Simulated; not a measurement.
# Co4YClBi2, a composed functional: a self-consistent calculation at fixed positions

Program: an electronic-structure code (development build), plane waves with its own PAW datasets. The cell is a known structure type with other elements put in, at an estimated volume. It was generated, and needn't be a real material.

## Input

Lengths are in Å, energies in eV and positions fractional. Keys for the starting density, mixing and convergence are left out.

```yaml
crystal:
  lattice:
    - [4.016501, 0.0, 0.0]
    - [0.0, 4.016501, 0.0]
    - [0.0, 0.0, 9.270936]
  atoms:
    - { symbol: Co, position: [0.5, 0.0, 0.846] }
    - { symbol: Co, position: [0.0, 0.5, 0.846] }
    - { symbol: Co, position: [0.5, 0.0, 0.154] }
    - { symbol: Co, position: [0.0, 0.5, 0.154] }
    - { symbol: "Y", position: [0.0, 0.0, 0.0] }
    - { symbol: Cl, position: [0.0, 0.0, 0.5] }
    - { symbol: Bi, position: [0.5, 0.5, 0.7193] }
    - { symbol: Bi, position: [0.5, 0.5, 0.2807] }
kpoints:
  mp_grid: { grid: [3, 3, 1], shift: [0, 0, 0] }
magnetization:
  spin_polarized: false
scf:
  occupations: { method: fermi_dirac, width: 0.112 }
hamiltonian:
  pseudopotentials: { kind: paw }
  xc:
    exchange: pbe
    correlation: pbe
    exx: { coeff: 0.196, omega: 0.107 }
basis:
  ecutwfc: 420
```

## Result

The hybrid ran on the mesh above. Its free energy and density were then corrected to a 5×5×2 mesh, by adding the change that a PBE run showed between the two meshes.

- Free energy: -50219.1385 eV per cell, -6277.3923 eV per atom (its zero depends on the PAW datasets)
- Valence electrons: 116
- k-points at the start of the run: 3
- Spin: not polarised

Electrons near each atom are the smooth valence density's integral over a sphere (radii in Å: Co 1.39, Y 1.40, Cl 1.28, Bi 1.40). The spheres may overlap, only waves up to 11 Å⁻¹ are summed, and the values aren't ionic charges.

| Atom | Electrons |
|---|---|
| Co 1 | 17.13 |
| Co 2 | 17.13 |
| Co 3 | 17.13 |
| Co 4 | 17.13 |
| Y 5 | 9.70 |
| Cl 6 | 6.14 |
| Bi 7 | 13.21 |
| Bi 8 | 13.21 |

Long-wave Fourier components of the smooth valence density, as its integral over the cell times exp(-iG·r), in electrons:

| h k l | d, Å | Re | Im |
|---|---|---|---|
| 0 0 1 | 9.271 | 35.4 | 0.00 |
| 0 0 2 | 4.636 | -28.6 | 0.00 |
| 0 1 0 | 4.016 | -8.28 | 0.00 |
| 1 0 0 | 4.016 | -8.28 | 0.00 |
| 0 1 1 | 3.686 | 5.55 | 0.00 |
| 0 1 -1 | 3.686 | 5.55 | 0.00 |
| 1 0 1 | 3.686 | 5.55 | 0.00 |
| 1 0 -1 | 3.686 | 5.55 | 0.00 |
| 0 0 3 | 3.090 | -39.4 | 0.00 |
| 0 1 2 | 3.035 | 23.7 | 0.00 |
| 0 1 -2 | 3.035 | 23.7 | 0.00 |
| 1 0 2 | 3.035 | 23.7 | 0.00 |
| 1 0 -2 | 3.035 | 23.7 | 0.00 |
| 1 1 0 | 2.840 | -26.2 | 0.00 |

This state isn't known to be the ground state.
